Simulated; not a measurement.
# Cu5Ge2S7, a composed functional: a self-consistent calculation at fixed positions

Program: an electronic-structure code (development build), plane waves with its own PAW datasets. The cell is a known structure type with other elements put in, then strained and with its atoms displaced. It was generated, and needn't be a real material.

## Input

Lengths are in Å, energies in eV and positions fractional. Keys for the starting density, mixing and convergence are left out.

```yaml
crystal:
  lattice:
    - [-0.052661, 5.225764, 0.01123]
    - [5.939357, -2.671609, -0.022677]
    - [1.207875, -0.029242, -8.288377]
  atoms:
    - { symbol: Cu, position: [0.759604, 0.999211, 0.499795] }
    - { symbol: Cu, position: [0.607593, 0.702022, 0.930411] }
    - { symbol: Cu, position: [0.913741, 0.295598, 0.079745] }
    - { symbol: Cu, position: [0.502655, 0.423864, 0.347748] }
    - { symbol: Cu, position: [0.048427, 0.560881, 0.641073] }
    - { symbol: Ge, position: [0.358421, 0.163825, 0.781381] }
    - { symbol: Ge, position: [0.190042, 0.843944, 0.233352] }
    - { symbol: S, position: [0.997254, 0.011999, 0.988636] }
    - { symbol: S, position: [0.143802, 0.280883, 0.565598] }
    - { symbol: S, position: [0.87336, 0.723251, 0.450764] }
    - { symbol: S, position: [0.446429, 0.844117, 0.708671] }
    - { symbol: S, position: [0.611412, 0.15371, 0.291016] }
    - { symbol: S, position: [0.757478, 0.443381, 0.859513] }
    - { symbol: S, position: [0.296772, 0.557923, 0.13717] }
kpoints:
  mp_grid: { grid: [4, 3, 2], shift: [0.5, 0.5, 0.0] }
magnetization:
  spin_polarized: false
scf:
  occupations: { method: fermi_dirac, width: 0.0662 }
  lower_state_search: "off"
hamiltonian:
  pseudopotentials: { kind: paw }
  xc: { exchange: slater, correlation: pbe }
basis:
  ecutwfc: 420
```

## Result

- Free energy: -46953.8909 eV per cell, -3353.8493 eV per atom (its zero depends on the PAW datasets)
- Energy extrapolated to zero smearing: -46953.8546 eV per cell
- Valence electrons: 165
- k-points at the start of the run: 12
- Spin: not polarised

Electrons near each atom are the smooth valence density's integral over a sphere (radii in Å: Cu 1.40, Ge 1.40, S 1.32). The spheres may overlap, only waves up to 11 Å⁻¹ are summed, and the values aren't ionic charges.

| Atom | Electrons |
|---|---|
| Cu 1 | 19.15 |
| Cu 2 | 18.93 |
| Cu 3 | 19.11 |
| Cu 4 | 18.79 |
| Cu 5 | 19.04 |
| Ge 6 | 13.00 |
| Ge 7 | 12.90 |
| S 8 | 5.27 |
| S 9 | 5.38 |
| S 10 | 5.43 |
| S 11 | 5.35 |
| S 12 | 5.47 |
| S 13 | 5.41 |
| S 14 | 5.46 |

Long-wave Fourier components of the smooth valence density, as its integral over the cell times exp(-iG·r), in electrons:

| h k l | d, Å | Re | Im |
|---|---|---|---|
| 0 0 1 | 8.285 | -4.37 | -1.04 |
| 0 1 0 | 5.848 | -11.8 | -2.11 |
| 0 1 1 | 5.147 | -14.1 | -0.82 |
| 1 -1 0 | 4.805 | -1.96 | 9.77 |
| 1 0 0 | 4.737 | 0.00 | 12.7 |
| 0 1 -1 | 4.478 | 2.08 | -0.36 |
| 1 -1 -1 | 4.277 | 5.18 | 7.17 |
| 1 0 1 | 4.215 | 0.34 | 3.62 |
| 0 0 2 | 4.142 | 7.19 | 0.06 |
| 1 -1 1 | 4.045 | 0.20 | 1.84 |
| 1 0 -1 | 4.017 | -3.34 | -2.63 |
| 0 1 2 | 3.642 | 1.75 | 5.70 |
| 1 -1 -2 | 3.242 | -5.04 | -3.25 |
| 1 0 2 | 3.208 | 0.60 | -8.33 |

This state isn't known to be the ground state.
